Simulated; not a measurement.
# N2Sr, PBE: a self-consistent calculation at fixed positions

Program: an electronic-structure code (development build), plane waves with its own PAW datasets. The cell is a crystal's, with a point defect. It was generated, and needn't be a real material.

## Input

Lengths are in Å, energies in eV and positions fractional. Keys for the starting density, mixing and convergence are left out.

```yaml
crystal:
  lattice:
    - [1.805201, 3.150686, 0.048387]
    - [-1.68707, 3.082483, 0.066654]
    - [-1.756639, 1.114532, 5.895808]
  atoms:
    - { symbol: "N", position: [0.195864, 0.505734, 0.667809] }
    - { symbol: "N", position: [0.824594, 0.517096, 0.261951] }
    - { symbol: Sr, position: [0.069611, 0.959366, 0.986142] }
kpoints:
  mp_grid: { grid: [6, 6, 3], shift: [0.5, 0.5, 0.0] }
magnetization:
  spin_polarized: false
scf:
  occupations: { method: gaussian, width: 0.285 }
  lower_state_search: "off"
hamiltonian:
  pseudopotentials: { kind: paw }
  xc: pbe
basis:
  ecutwfc: 420
```

## Result

- Free energy: -4304.8485 eV per cell, -1434.9495 eV per atom (its zero depends on the PAW datasets)
- Energy extrapolated to zero smearing: -4304.7111 eV per cell
- Valence electrons: 20
- k-points at the start of the run: 54
- Spin: not polarised

Electrons near each atom are the smooth valence density's integral over a sphere (radii in Å: N 1.02, Sr 1.40). The spheres may overlap, only waves up to 11 Å⁻¹ are summed, and the values aren't ionic charges.

| Atom | Electrons |
|---|---|
| N 1 | 4.21 |
| N 2 | 4.29 |
| Sr 3 | 8.16 |

Long-wave Fourier components of the smooth valence density, as its integral over the cell times exp(-iG·r), in electrons:

| h k l | d, Å | Re | Im |
|---|---|---|---|
| 0 0 1 | 5.864 | 5.01 | 0.05 |
| 1 0 0 | 3.054 | 6.91 | -2.15 |
| 1 1 0 | 3.046 | 1.75 | -0.51 |
| 1 1 1 | 2.970 | -0.24 | -0.82 |
| 0 1 1 | 2.967 | 6.40 | 1.89 |
| 0 0 2 | 2.932 | -0.40 | -1.50 |
| 1 0 -1 | 2.913 | -2.13 | -0.49 |
| 0 1 0 | 2.812 | -1.92 | 1.53 |
| 1 0 1 | 2.542 | 7.78 | -0.62 |
| 0 1 2 | 2.508 | 7.49 | 3.13 |
| 1 1 -1 | 2.497 | 8.45 | -2.84 |
| 1 1 2 | 2.376 | 7.35 | 1.26 |
| 1 0 -2 | 2.315 | 3.24 | -2.24 |
| 0 1 -1 | 2.250 | 3.99 | 0.17 |

This state isn't known to be the ground state.
